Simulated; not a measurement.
# VKPr2F6, PBE: a self-consistent calculation at fixed positions

Program: an electronic-structure code (development build), plane waves with its own PAW datasets. The cell is a known structure type with other elements put in, at an estimated volume. It was generated, and needn't be a real material.

## Input

Lengths are in Å, energies in eV and positions fractional. Keys for the starting density, mixing and convergence are left out.

```yaml
crystal:
  lattice:
    - [0.0, 4.27293504, 4.27293504]
    - [4.27293504, 0.0, 4.27293504]
    - [4.27293504, 4.27293504, 0.0]
  atoms:
    - { symbol: V, position: [0.0, 0.0, 0.0], spin: 2.0 }
    - { symbol: K, position: [0.5, 0.5, 0.5] }
    - { symbol: Pr, position: [0.25, 0.25, 0.25], spin: 2.0 }
    - { symbol: Pr, position: [0.75, 0.75, 0.75], spin: 2.0 }
    - { symbol: F, position: [0.213, 0.213, 0.787] }
    - { symbol: F, position: [0.787, 0.787, 0.213] }
    - { symbol: F, position: [0.787, 0.213, 0.213] }
    - { symbol: F, position: [0.213, 0.787, 0.787] }
    - { symbol: F, position: [0.213, 0.787, 0.213] }
    - { symbol: F, position: [0.787, 0.213, 0.787] }
kpoints:
  mp_grid: { grid: [4, 4, 4], shift: [0.0, 0.0, 0.0] }
magnetization:
  spin_polarized: true
scf:
  occupations: { method: fermi_dirac }
hamiltonian:
  pseudopotentials: { kind: paw }
  xc: pbe
basis:
  ecutwfc: 420
```

## Result

- Free energy: -23175.6860 eV per cell, -2317.5686 eV per atom (its zero depends on the PAW datasets)
- Energy extrapolated to zero smearing: -23175.5305 eV per cell
- Valence electrons: 90
- k-points at the start of the run: 36 (the crystal's symmetry wasn't imposed)
- Spin: collinear
- Total spin moment of the cell: about 9.9 μB

Electrons near each atom are the smooth valence density's integral over a sphere (radii in Å: V 1.40, K 1.40, Pr 1.40, F 0.96). The spheres may overlap, only waves up to 11 Å⁻¹ are summed, and the values aren't ionic charges. The spin moments are the program's own, from other spheres that don't overlap.

| Atom | Electrons | Spin moment, μB |
|---|---|---|
| V 1 | 14.66 | 1.64 |
| K 2 | 8.01 | 0.02 |
| Pr 3 | 10.50 | 2.95 |
| Pr 4 | 10.50 | 2.95 |
| F 5 | 6.77 | 0.02 |
| F 6 | 6.77 | 0.02 |
| F 7 | 6.77 | 0.02 |
| F 8 | 6.77 | 0.02 |
| F 9 | 6.77 | 0.02 |
| F 10 | 6.77 | 0.02 |

Long-wave Fourier components of the smooth valence density, as its integral over the cell times exp(-iG·r), in electrons:

| h k l | d, Å | Re | Im |
|---|---|---|---|
| 0 0 1 | 4.934 | 12.6 | 0.00 |
| 0 1 0 | 4.934 | 12.6 | 0.00 |
| 1 0 0 | 4.934 | 12.6 | 0.00 |
| 1 1 1 | 4.934 | 12.6 | 0.00 |
| 0 1 1 | 4.273 | 13.8 | 0.00 |
| 1 0 1 | 4.273 | 13.8 | 0.00 |
| 1 1 0 | 4.273 | 13.8 | 0.00 |
| 0 1 -1 | 3.021 | 16.5 | 0.00 |
| 1 0 -1 | 3.021 | 16.5 | 0.00 |
| 1 1 2 | 3.021 | 16.5 | 0.00 |
| 1 2 1 | 3.021 | 16.5 | 0.00 |
| 1 -1 0 | 3.021 | 16.5 | 0.00 |
| 2 1 1 | 3.021 | 16.5 | 0.00 |
| 0 1 2 | 2.577 | 1.35 | 0.00 |

This state isn't known to be the ground state. An open f shell has many self-consistent states, and a run often ends in a higher one.
